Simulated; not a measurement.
# Nd2Ti2S2O5, PBE: a self-consistent calculation at fixed positions

Program: an electronic-structure code (development build), plane waves with its own PAW datasets. The cell is disordered. It was generated, and needn't be a real material.

## Input

Lengths are in Å, energies in eV and positions fractional. Keys for the starting density, mixing and convergence are left out.

```yaml
crystal:
  lattice:
    - [5.912616, -0.755827, 1.242418]
    - [0.334904, 5.816934, -0.96958]
    - [1.081493, 0.623951, 5.630256]
  atoms:
    - { symbol: Nd, position: [0.98046, 0.790356, 0.9314] }
    - { symbol: Nd, position: [0.342738, 0.345444, 0.641716] }
    - { symbol: Ti, position: [0.898115, 0.555356, 0.456513] }
    - { symbol: Ti, position: [0.547757, 0.877215, 0.727271] }
    - { symbol: S, position: [0.959653, 0.161593, 0.260248] }
    - { symbol: S, position: [0.842561, 0.214729, 0.766693] }
    - { symbol: O, position: [0.256711, 0.391592, 0.203953] }
    - { symbol: O, position: [0.810868, 0.370656, 0.098576] }
    - { symbol: O, position: [0.980973, 0.955128, 0.515428] }
    - { symbol: O, position: [0.583213, 0.56379, 0.217742] }
    - { symbol: O, position: [0.344498, 0.745105, 0.303361] }
kpoints:
  mp_grid: { grid: [3, 3, 4], shift: [0.5, 0.5, 0.5] }
magnetization:
  spin_polarized: false
scf:
  occupations: { method: fermi_dirac }
  lower_state_search: "off"
hamiltonian:
  pseudopotentials: { kind: paw }
  xc: pbe
basis:
  ecutwfc: 420
```

## Result

- Free energy: -24290.0424 eV per cell, -2208.1857 eV per atom (its zero depends on the PAW datasets)
- Energy extrapolated to zero smearing: -24289.3603 eV per cell
- Valence electrons: 94
- k-points at the start of the run: 18
- Spin: not polarised

Electrons near each atom are the smooth valence density's integral over a sphere (radii in Å: Nd 1.40, Ti 1.40, S 1.32, O 0.95). The spheres may overlap, only waves up to 11 Å⁻¹ are summed, and the values aren't ionic charges.

| Atom | Electrons |
|---|---|
| Nd 1 | 11.55 |
| Nd 2 | 11.46 |
| Ti 3 | 10.67 |
| Ti 4 | 10.58 |
| S 5 | 5.35 |
| S 6 | 5.37 |
| O 7 | 5.41 |
| O 8 | 5.53 |
| O 9 | 5.55 |
| O 10 | 5.38 |
| O 11 | 5.32 |

Long-wave Fourier components of the smooth valence density, as the integral over the cell of the density times exp(-iG·r), in electrons:

| h k l | d, Å | Re | Im |
|---|---|---|---|
| 0 1 0 | 5.877 | -10.3 | 5.26 |
| 1 0 0 | 5.638 | 9.68 | 4.73 |
| 0 0 1 | 5.362 | -7.96 | 1.44 |
| 1 0 1 | 4.877 | 0.93 | -1.38 |
| 1 -1 0 | 4.268 | 6.38 | 2.04 |
| 0 1 -1 | 3.974 | 3.83 | -13.5 |
| 0 1 1 | 3.948 | 1.03 | 16.7 |
| 1 -1 1 | 3.920 | -3.52 | -1.50 |
| 1 1 0 | 3.895 | -1.09 | 0.99 |
| 1 1 1 | 3.606 | -4.91 | -9.70 |
| 1 0 -1 | 3.325 | 2.90 | 7.69 |
| 2 0 1 | 2.985 | -1.02 | -0.08 |
| 1 -1 -1 | 2.958 | -1.67 | -1.71 |
| 0 2 0 | 2.938 | -2.41 | 15.8 |

This state isn't known to be the ground state. Spin polarisation was switched off, and a magnetic state may lie much lower.
